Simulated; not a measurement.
# Sb2Na6, r2SCAN: a self-consistent calculation at fixed positions

Program: an electronic-structure code (development build), plane waves with its own PAW datasets. The cell is a known structure type with other elements put in, at an estimated volume. It was generated, and needn't be a real material.

## Input

Lengths are in Å, energies in eV and positions fractional. Keys for the starting density, mixing and convergence are left out.

```yaml
crystal:
  lattice:
    - [5.208422, 0.0, 0.0]
    - [-2.604211, 4.510629, 0.0]
    - [0.0, 0.0, 9.194585]
  atoms:
    - { symbol: Sb, position: [0.3333, 0.6667, 0.25] }
    - { symbol: Sb, position: [0.6666, 0.3333, 0.75] }
    - { symbol: Na, position: [0.0, 0.0, 0.25] }
    - { symbol: Na, position: [0.0, 0.0, 0.75] }
    - { symbol: Na, position: [0.3333, 0.6667, 0.583] }
    - { symbol: Na, position: [0.6666, 0.3333, 0.083] }
    - { symbol: Na, position: [0.3333, 0.6667, 0.917] }
    - { symbol: Na, position: [0.6667, 0.3334, 0.417] }
kpoints:
  mp_grid: { grid: [4, 4, 2], shift: [0.0, 0.0, 0.5] }
magnetization:
  spin_polarized: false
scf:
  occupations: { method: fermi_dirac }
  lower_state_search: "off"
hamiltonian:
  pseudopotentials: { kind: paw }
  xc: r2scan
basis:
  ecutwfc: 500
```

## Result

- Free energy: -21934.4240 eV per cell, -2741.8030 eV per atom (its zero depends on the PAW datasets)
- Energy extrapolated to zero smearing: -21934.4240 eV per cell
- Valence electrons: 84
- k-points at the start of the run: 16
- Spin: not polarised

Electrons near each atom are the smooth valence density's integral over a sphere (radii in Å: Sb 1.40, Na 1.40). The spheres may overlap, only waves up to 11 Å⁻¹ are summed, and the values aren't ionic charges.

| Atom | Electrons |
|---|---|
| Sb 1 | 13.21 |
| Sb 2 | 13.21 |
| Na 3 | 8.33 |
| Na 4 | 8.33 |
| Na 5 | 8.27 |
| Na 6 | 8.27 |
| Na 7 | 8.27 |
| Na 8 | 8.27 |

Long-wave Fourier components of the smooth valence density, as its integral over the cell times exp(-iG·r), in electrons:

| h k l | d, Å | Re | Im |
|---|---|---|---|
| 0 0 2 | 4.597 | -23.8 | 0.00 |
| 0 1 0 | 4.511 | -11.9 | 0.00 |
| 1 0 0 | 4.511 | -11.9 | -0.01 |
| 1 -1 0 | 4.511 | -11.9 | -0.01 |
| 0 1 1 | 4.050 | 6.56 | 0.00 |
| 0 1 -1 | 4.050 | -6.55 | 0.00 |
| 1 0 1 | 4.050 | -6.56 | -0.01 |
| 1 0 -1 | 4.050 | 6.55 | 0.00 |
| 1 -1 1 | 4.050 | 6.56 | 0.00 |
| 1 -1 -1 | 4.050 | -6.56 | 0.00 |
| 0 1 2 | 3.220 | -11.2 | 0.00 |
| 0 1 -2 | 3.220 | -11.2 | 0.00 |
| 1 0 2 | 3.220 | -11.2 | 0.01 |
| 1 0 -2 | 3.220 | -11.2 | 0.00 |

This state isn't known to be the ground state.
